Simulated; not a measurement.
# Te2U2, r2SCAN: a self-consistent calculation at fixed positions

Program: an electronic-structure code (development build), plane waves with its own PAW datasets. The cell matches entry 1540039 of the Crystallography Open Database, at 1.023 times its volume per atom.

## Input

Lengths are in Å, energies in eV and positions fractional. Keys for the starting density, mixing and convergence are left out.

```yaml
crystal:
  lattice:
    - [3.09950038, 6.19900077, 3.09950038]
    - [3.09950038, 0.0, 3.09950038]
    - [-3.09950038, 0.0, 3.09950038]
  atoms:
    - { symbol: Te, position: [0.0, 0.0, 0.0] }
    - { symbol: Te, position: [0.5, 0.0, 0.5] }
    - { symbol: U, position: [0.0, 0.5, 0.5], spin: 2.0 }
    - { symbol: U, position: [0.5, 0.5, 0.0], spin: 2.0 }
kpoints:
  mp_grid: { grid: [3, 5, 4], shift: [0.5, 0.5, 0.0] }
magnetization:
  spin_polarized: true
scf:
  occupations: { method: fermi_dirac, width: 0.016 }
hamiltonian:
  pseudopotentials: { kind: paw }
  xc: r2scan
basis:
  ecutwfc: 500
```

## Result

- Free energy: -42191.4863 eV per cell, -10547.8716 eV per atom (its zero depends on the PAW datasets)
- Energy extrapolated to zero smearing: -42191.4856 eV per cell
- Valence electrons: 60
- k-points at the start of the run: 31 (the crystal's symmetry wasn't imposed)
- Spin: collinear
- Total spin moment of the cell: about 6.3 μB

Electrons near each atom are the smooth valence density's integral over a sphere (radii in Å: Te 1.40, U 1.40). The spheres may overlap, only waves up to 11 Å⁻¹ are summed, and the values aren't ionic charges. The spin moments are the program's own, from other spheres that don't overlap.

| Atom | Electrons | Spin moment, μB |
|---|---|---|
| Te 1 | 14.38 | -0.03 |
| Te 2 | 14.38 | -0.03 |
| U 3 | 10.96 | 2.74 |
| U 4 | 10.96 | 2.74 |

Long-wave Fourier components of the smooth valence density, as the integral over the cell of the density times exp(-iG·r), in electrons:

| h k l | d, Å | Re | Im |
|---|---|---|---|
| 0 1 0 | 3.579 | 7.44 | 0.00 |
| 1 0 1 | 3.579 | 7.45 | 0.00 |
| 1 0 -1 | 3.579 | 7.45 | 0.00 |
| 2 1 0 | 3.579 | 7.44 | 0.00 |
| 2 0 0 | 3.099 | 31.0 | 0.00 |
| 1 1 1 | 3.099 | 31.0 | 0.00 |
| 1 1 -1 | 3.099 | 31.0 | 0.00 |
| 1 -1 1 | 2.192 | 19.2 | 0.00 |
| 1 -1 -1 | 2.192 | 19.2 | 0.00 |
| 3 1 1 | 2.192 | 19.2 | 0.00 |
| 3 1 -1 | 2.192 | 19.2 | 0.00 |
| 0 0 2 | 2.192 | 19.2 | 0.00 |
| 2 2 0 | 2.192 | 19.2 | 0.00 |
| 2 -1 0 | 1.869 | 7.31 | 0.00 |

This state isn't known to be the ground state. An open f shell has many self-consistent states, and a run often ends in a higher one.
